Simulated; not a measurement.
# CsF6Bi, r2SCAN: a self-consistent calculation at fixed positions

Program: an electronic-structure code (development build), plane waves with its own PAW datasets. The cell is strained, with displaced atoms. It was generated, and needn't be a real material.

## Input

Lengths are in Å, energies in eV and positions fractional. Keys for the starting density, mixing and convergence are left out.

```yaml
crystal:
  lattice:
    - [3.903049, 2.255101, 2.716401]
    - [-3.903567, 2.254676, 2.717499]
    - [-0.000627, -4.509334, 2.716574]
  atoms:
    - { symbol: Cs, position: [0.521666, 0.445118, 0.456358] }
    - { symbol: F, position: [0.753786, 0.790927, 0.102661] }
    - { symbol: F, position: [0.126957, 0.717191, 0.752245] }
    - { symbol: F, position: [0.826972, 0.080704, 0.727897] }
    - { symbol: F, position: [0.30082, 0.232269, 0.880281] }
    - { symbol: F, position: [0.875042, 0.285986, 0.234133] }
    - { symbol: F, position: [0.196684, 0.922674, 0.262711] }
    - { symbol: Bi, position: [0.99856, 0.019493, 0.014113] }
kpoints:
  mp_grid: { grid: [4, 4, 4], shift: [0.5, 0.5, 0.5] }
magnetization:
  spin_polarized: false
scf:
  occupations: { method: fermi_dirac }
  lower_state_search: "off"
hamiltonian:
  pseudopotentials: { kind: paw }
  xc: r2scan
basis:
  ecutwfc: 500
```

## Result

- Free energy: -22953.7441 eV per cell, -2869.2180 eV per atom (its zero depends on the PAW datasets)
- Energy extrapolated to zero smearing: -22953.7441 eV per cell
- Valence electrons: 66
- k-points at the start of the run: 32
- Spin: not polarised

Electrons near each atom are the smooth valence density's integral over a sphere (radii in Å: Cs 1.40, F 0.96, Bi 1.40). The spheres may overlap, only waves up to 11 Å⁻¹ are summed, and the values aren't ionic charges.

| Atom | Electrons |
|---|---|
| Cs 1 | 6.72 |
| F 2 | 6.87 |
| F 3 | 6.69 |
| F 4 | 6.89 |
| F 5 | 6.71 |
| F 6 | 6.80 |
| F 7 | 6.90 |
| Bi 8 | 14.56 |

Long-wave Fourier components of the smooth valence density, as the integral over the cell of the density times exp(-iG·r), in electrons:

| h k l | d, Å | Re | Im |
|---|---|---|---|
| 0 0 1 | 5.205 | 14.8 | -1.93 |
| 0 1 0 | 5.205 | 16.5 | -3.60 |
| 1 0 0 | 5.204 | 17.9 | 0.64 |
| 1 0 -1 | 3.905 | 6.95 | 0.39 |
| 0 1 -1 | 3.905 | 13.0 | 0.40 |
| 1 -1 0 | 3.903 | 13.6 | -2.03 |
| 1 1 0 | 3.491 | 16.8 | 1.84 |
| 0 1 1 | 3.491 | 13.7 | -0.07 |
| 1 0 1 | 3.490 | 16.5 | -0.04 |
| 1 1 -1 | 3.124 | 11.9 | 1.35 |
| 1 -1 -1 | 3.123 | 15.7 | 2.39 |
| 1 -1 1 | 3.122 | 9.79 | 1.12 |
| 1 1 1 | 2.717 | -18.4 | -0.87 |
| 0 0 2 | 2.602 | -9.76 | -1.35 |

This state isn't known to be the ground state.
